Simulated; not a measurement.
# Pt4Bi8, revPBE: a self-consistent calculation at fixed positions

Program: an electronic-structure code (development build), plane waves with its own PAW datasets. The cell matches entry 9012882 of the Crystallography Open Database, at 0.983 times its volume per atom.

## Input

Lengths are in Å, energies in eV and positions fractional. Keys for the starting density, mixing and convergence are left out.

```yaml
crystal:
  lattice:
    - [6.645906, 0.0, 0.0]
    - [0.0, 6.645906, 0.0]
    - [0.0, 0.0, 6.645906]
  atoms:
    - { symbol: Pt, position: [0.0, 0.0, 0.0] }
    - { symbol: Pt, position: [0.5, 0.0, 0.5] }
    - { symbol: Pt, position: [0.5, 0.5, 0.0] }
    - { symbol: Pt, position: [0.0, 0.5, 0.5] }
    - { symbol: Bi, position: [0.38, 0.38, 0.38] }
    - { symbol: Bi, position: [0.12, 0.62, 0.88] }
    - { symbol: Bi, position: [0.88, 0.12, 0.62] }
    - { symbol: Bi, position: [0.62, 0.88, 0.12] }
    - { symbol: Bi, position: [0.62, 0.62, 0.62] }
    - { symbol: Bi, position: [0.88, 0.38, 0.12] }
    - { symbol: Bi, position: [0.12, 0.88, 0.38] }
    - { symbol: Bi, position: [0.38, 0.12, 0.88] }
kpoints:
  mp_grid: { grid: [3, 3, 3], shift: [0.0, 0.0, 0.0] }
magnetization:
  spin_polarized: false
scf:
  occupations: { method: gaussian, width: 0.0519 }
  lower_state_search: "off"
hamiltonian:
  pseudopotentials: { kind: paw }
  xc: revpbe
basis:
  ecutwfc: 420
```

## Result

- Free energy: -149393.4237 eV per cell, -12449.4520 eV per atom (its zero depends on the PAW datasets)
- Energy extrapolated to zero smearing: -149393.4212 eV per cell
- Valence electrons: 192
- k-points at the start of the run: 4
- Spin: not polarised

Electrons near each atom are the smooth valence density's integral over a sphere (radii in Å: Pt 1.40, Bi 1.40). The spheres may overlap, only waves up to 11 Å⁻¹ are summed, and the values aren't ionic charges.

| Atom | Electrons |
|---|---|
| Pt 1 | 17.09 |
| Pt 2 | 17.09 |
| Pt 3 | 17.09 |
| Pt 4 | 17.09 |
| Bi 5 | 12.97 |
| Bi 6 | 12.97 |
| Bi 7 | 12.97 |
| Bi 8 | 12.97 |
| Bi 9 | 12.97 |
| Bi 10 | 12.97 |
| Bi 11 | 12.97 |
| Bi 12 | 12.97 |

Long-wave Fourier components of the smooth valence density, as its integral over the cell times exp(-iG·r), in electrons:

| h k l | d, Å | Re | Im |
|---|---|---|---|
| 1 1 1 | 3.837 | 21.9 | 0.00 |
| 1 1 -1 | 3.837 | 21.9 | 0.00 |
| 1 -1 1 | 3.837 | 21.9 | 0.00 |
| 1 -1 -1 | 3.837 | 21.9 | 0.00 |
| 0 0 2 | 3.323 | 52.0 | 0.00 |
| 0 2 0 | 3.323 | 52.0 | 0.00 |
| 2 0 0 | 3.323 | 52.0 | 0.00 |
| 0 2 1 | 2.972 | 42.6 | 0.00 |
| 0 2 -1 | 2.972 | -42.6 | 0.00 |
| 1 0 2 | 2.972 | 42.6 | 0.00 |
| 1 0 -2 | 2.972 | -42.6 | 0.00 |
| 2 1 0 | 2.972 | 42.6 | 0.00 |
| 2 -1 0 | 2.972 | -42.6 | 0.00 |
| 1 1 2 | 2.713 | -27.9 | 0.00 |

This state isn't known to be the ground state.
